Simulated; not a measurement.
# Bi2Yb2, PBE +U: a self-consistent calculation at fixed positions

Program: an electronic-structure code (development build), plane waves with its own PAW datasets. The cell is a known structure type with other elements put in, at an estimated volume. It was generated, and needn't be a real material.

## Input

Lengths are in Å, energies in eV and positions fractional. Keys for the starting density, mixing and convergence are left out.

```yaml
crystal:
  lattice:
    - [3.17122746, 3.17122746, 6.34245491]
    - [6.34245491, 3.17122746, 3.17122746]
    - [3.17122746, 6.34245491, 3.17122746]
  atoms:
    - { symbol: Bi, position: [0.0, 0.0, 0.0] }
    - { symbol: Bi, position: [0.5, 0.5, 0.5] }
    - { symbol: Yb, position: [0.25, 0.25, 0.25] }
    - { symbol: Yb, position: [0.75, 0.75, 0.75] }
kpoints:
  mp_grid: { grid: [5, 5, 5], shift: [0.0, 0.0, 0.0] }
magnetization:
  spin_polarized: true
scf:
  occupations: { method: fermi_dirac }
hamiltonian:
  pseudopotentials: { kind: paw }
  xc: pbe
  hubbard:
    projectors: all-electron-ortho-atomic
    sites: [{ species: Yb, l: f, u_eff: 2.54 }]
basis:
  ecutwfc: 420
```

## Result

- Free energy: -52385.1144 eV per cell, -13096.2786 eV per atom (its zero depends on the PAW datasets)
- Energy extrapolated to zero smearing: -52385.0264 eV per cell
- Valence electrons: 78
- k-points at the start of the run: 19
- Spin: collinear, with every site's spin moment under 0.01 μB

Electrons near each atom are the smooth valence density's integral over a sphere (radii in Å: Bi 1.40, Yb 1.40). The spheres may overlap, only waves up to 11 Å⁻¹ are summed, and the values aren't ionic charges.

| Atom | Electrons |
|---|---|
| Bi 1 | 13.01 |
| Bi 2 | 13.01 |
| Yb 3 | 22.05 |
| Yb 4 | 22.05 |

Long-wave Fourier components of the smooth valence density, as its integral over the cell times exp(-iG·r), in electrons:

| h k l | d, Å | Re | Im |
|---|---|---|---|
| 2 2 2 | 3.662 | -17.3 | 0.00 |
| 0 1 1 | 3.662 | -17.3 | 0.00 |
| 1 0 1 | 3.662 | -17.3 | 0.00 |
| 1 1 0 | 3.662 | -17.3 | 0.00 |
| 1 1 2 | 3.171 | 50.7 | 0.00 |
| 1 2 1 | 3.171 | 50.7 | 0.00 |
| 2 1 1 | 3.171 | 50.7 | 0.00 |
| 2 3 3 | 2.242 | 37.3 | 0.00 |
| 3 2 3 | 2.242 | 37.3 | 0.00 |
| 3 3 2 | 2.242 | 37.3 | 0.00 |
| 0 1 -1 | 2.242 | 37.4 | 0.00 |
| 1 0 -1 | 2.242 | 37.4 | 0.00 |
| 1 -1 0 | 2.242 | 37.4 | 0.00 |
| 3 4 3 | 1.912 | -14.9 | 0.00 |

This state isn't known to be the ground state.
